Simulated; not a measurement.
# Ta2I4O2, LDA: a self-consistent calculation at fixed positions

Program: an electronic-structure code (development build), plane waves with its own PAW datasets. The cell is a slab in vacuum. It was generated, and needn't be a real material.

## Input

Lengths are in Å, energies in eV and positions fractional. Keys for the starting density, mixing and convergence are left out.

```yaml
crystal:
  lattice:
    - [7.637834, 0.0, 0.0]
    - [0.135144, 3.891132, 0.0]
    - [0.0, 0.0, 22.52871761]
  atoms:
    - { symbol: Ta, position: [0.964417, 0.420938, 0.62015189] }
    - { symbol: Ta, position: [0.56443, 0.415065, 0.61947179] }
    - { symbol: I, position: [0.976276, 0.044673, 0.37729622] }
    - { symbol: I, position: [0.238459, 0.496669, 0.5317571] }
    - { symbol: I, position: [0.459069, 0.062871, 0.39340305] }
    - { symbol: I, position: [0.760357, 0.474596, 0.52407182] }
    - { symbol: O, position: [0.971402, 0.936178, 0.62270378] }
    - { symbol: O, position: [0.563844, 0.92207, 0.61810172] }
kpoints:
  mp_grid: { grid: [3, 5, 1], shift: [0.5, 0.0, 0.0] }
magnetization:
  spin_polarized: false
scf:
  occupations: { method: fermi_dirac }
  lower_state_search: "off"
hamiltonian:
  pseudopotentials: { kind: paw }
  xc: lda
efield:
  axis: 3
  dipole_correction: true
  amplitude: -0.108
basis:
  ecutwfc: 420
```

## Result

- Free energy: -49897.0198 eV per cell, -6237.1275 eV per atom (its zero depends on the PAW datasets)
- Energy extrapolated to zero smearing: -49896.8911 eV per cell
- Valence electrons: 106
- k-points at the start of the run: 8
- Spin: not polarised

Electrons near each atom are the smooth valence density's integral over a sphere (radii in Å: Ta 1.40, I 1.40, O 0.95). The spheres may overlap, only waves up to 11 Å⁻¹ are summed, and the values aren't ionic charges.

| Atom | Electrons |
|---|---|
| Ta 1 | 11.40 |
| Ta 2 | 11.37 |
| I 3 | 14.88 |
| I 4 | 15.03 |
| I 5 | 14.89 |
| I 6 | 15.14 |
| O 7 | 5.72 |
| O 8 | 5.72 |

Long-wave Fourier components of the smooth valence density, as the integral over the cell of the density times exp(-iG·r), in electrons:

| h k l | d, Å | Re | Im |
|---|---|---|---|
| 0 0 1 | 22.529 | -85.7 | 9.34 |
| 0 0 2 | 11.264 | 37.0 | -15.2 |
| 1 0 0 | 7.633 | 3.48 | 8.74 |
| 0 0 3 | 7.510 | 12.2 | 16.6 |
| 1 0 1 | 7.229 | -9.11 | -6.25 |
| 1 0 -1 | 7.229 | 5.30 | -5.99 |
| 1 0 2 | 6.319 | 8.76 | -0.87 |
| 1 0 -2 | 6.319 | -11.4 | 1.15 |
| 0 0 4 | 5.632 | -36.9 | -15.3 |
| 1 0 3 | 5.353 | -4.11 | 8.42 |
| 1 0 -3 | 5.353 | 10.1 | 1.67 |
| 1 0 4 | 4.532 | -0.76 | -11.5 |
| 1 0 -4 | 4.532 | -1.62 | -0.64 |
| 0 0 5 | 4.506 | 29.8 | 14.4 |

This state isn't known to be the ground state.
